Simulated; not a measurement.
# Sb2O8Li6, r2SCAN: a self-consistent calculation at fixed positions

Program: an electronic-structure code (development build), plane waves with its own PAW datasets. The cell is disordered. It was generated, and needn't be a real material.

## Input

Lengths are in Å, energies in eV and positions fractional. Keys for the starting density, mixing and convergence are left out.

```yaml
crystal:
  lattice:
    - [5.579804, 0.003754, -0.180006]
    - [1.38151, 6.124808, -0.53878]
    - [-0.937005, -0.157455, 4.59658]
  atoms:
    - { symbol: Sb, position: [0.753303, 0.420049, 0.37608] }
    - { symbol: Sb, position: [0.063916, 0.928916, 0.065355] }
    - { symbol: O, position: [0.126144, 0.908878, 0.626666] }
    - { symbol: O, position: [0.405052, 0.947704, 0.849562] }
    - { symbol: O, position: [0.414987, 0.012628, 0.202758] }
    - { symbol: O, position: [0.611872, 0.33095, 0.926217] }
    - { symbol: O, position: [0.739897, 0.550207, 0.819761] }
    - { symbol: O, position: [0.677282, 0.028279, 0.874396] }
    - { symbol: O, position: [0.346207, 0.218703, 0.900898] }
    - { symbol: O, position: [0.484347, 0.971659, 0.551668] }
    - { symbol: Li, position: [0.470691, 0.677404, 0.056579] }
    - { symbol: Li, position: [0.082043, 0.591514, 0.269706] }
    - { symbol: Li, position: [0.089577, 0.569438, 0.762083] }
    - { symbol: Li, position: [0.962913, 0.247476, 0.824693] }
    - { symbol: Li, position: [0.392797, 0.30319, 0.512461] }
    - { symbol: Li, position: [0.772226, 0.021988, 0.39926] }
kpoints:
  mp_grid: { grid: [4, 3, 4], shift: [0.5, 0.5, 0.0] }
magnetization:
  spin_polarized: false
scf:
  occupations: { method: methfessel_paxton, width: 0.0531 }
  lower_state_search: "off"
hamiltonian:
  pseudopotentials: { kind: paw }
  xc: r2scan
basis:
  ecutwfc: 500
```

## Result

- Free energy: -18750.3984 eV per cell, -1171.8999 eV per atom (its zero depends on the PAW datasets)
- Energy extrapolated to zero smearing: -18750.3985 eV per cell
- Valence electrons: 96
- k-points at the start of the run: 24
- Spin: not polarised

Electrons near each atom are the smooth valence density's integral over a sphere (radii in Å: Sb 1.40, O 0.95, Li 1.40). The spheres may overlap, only waves up to 11 Å⁻¹ are summed, and the values aren't ionic charges.

| Atom | Electrons |
|---|---|
| Sb 1 | 13.48 |
| Sb 2 | 13.46 |
| O 3 | 5.64 |
| O 4 | 5.66 |
| O 5 | 5.76 |
| O 6 | 5.56 |
| O 7 | 5.62 |
| O 8 | 5.65 |
| O 9 | 5.57 |
| O 10 | 5.65 |
| Li 11 | 3.56 |
| Li 12 | 3.05 |
| Li 13 | 3.20 |
| Li 14 | 3.67 |
| Li 15 | 3.34 |
| Li 16 | 3.58 |

Long-wave Fourier components of the smooth valence density, as the integral over the cell of the density times exp(-iG·r), in electrons:

| h k l | d, Å | Re | Im |
|---|---|---|---|
| 0 1 0 | 6.103 | 15.8 | -5.45 |
| 1 0 0 | 5.329 | -6.44 | 5.44 |
| 0 0 1 | 4.537 | 11.8 | 5.68 |
| 1 1 0 | 4.464 | 5.96 | -10.6 |
| 1 0 -1 | 3.864 | -1.96 | -1.35 |
| 0 1 -1 | 3.859 | 8.95 | -2.52 |
| 1 1 -1 | 3.684 | 7.25 | 11.3 |
| 1 -1 0 | 3.678 | -11.4 | -28.8 |
| 0 1 1 | 3.456 | 10.4 | 4.57 |
| 1 0 1 | 3.153 | 1.95 | -9.93 |
| 0 2 0 | 3.052 | 24.2 | 15.7 |
| 1 -1 -1 | 2.962 | 9.72 | -3.74 |
| 1 2 0 | 2.901 | -0.52 | 10.2 |
| 1 1 1 | 2.842 | 1.90 | -2.02 |

This state isn't known to be the ground state.
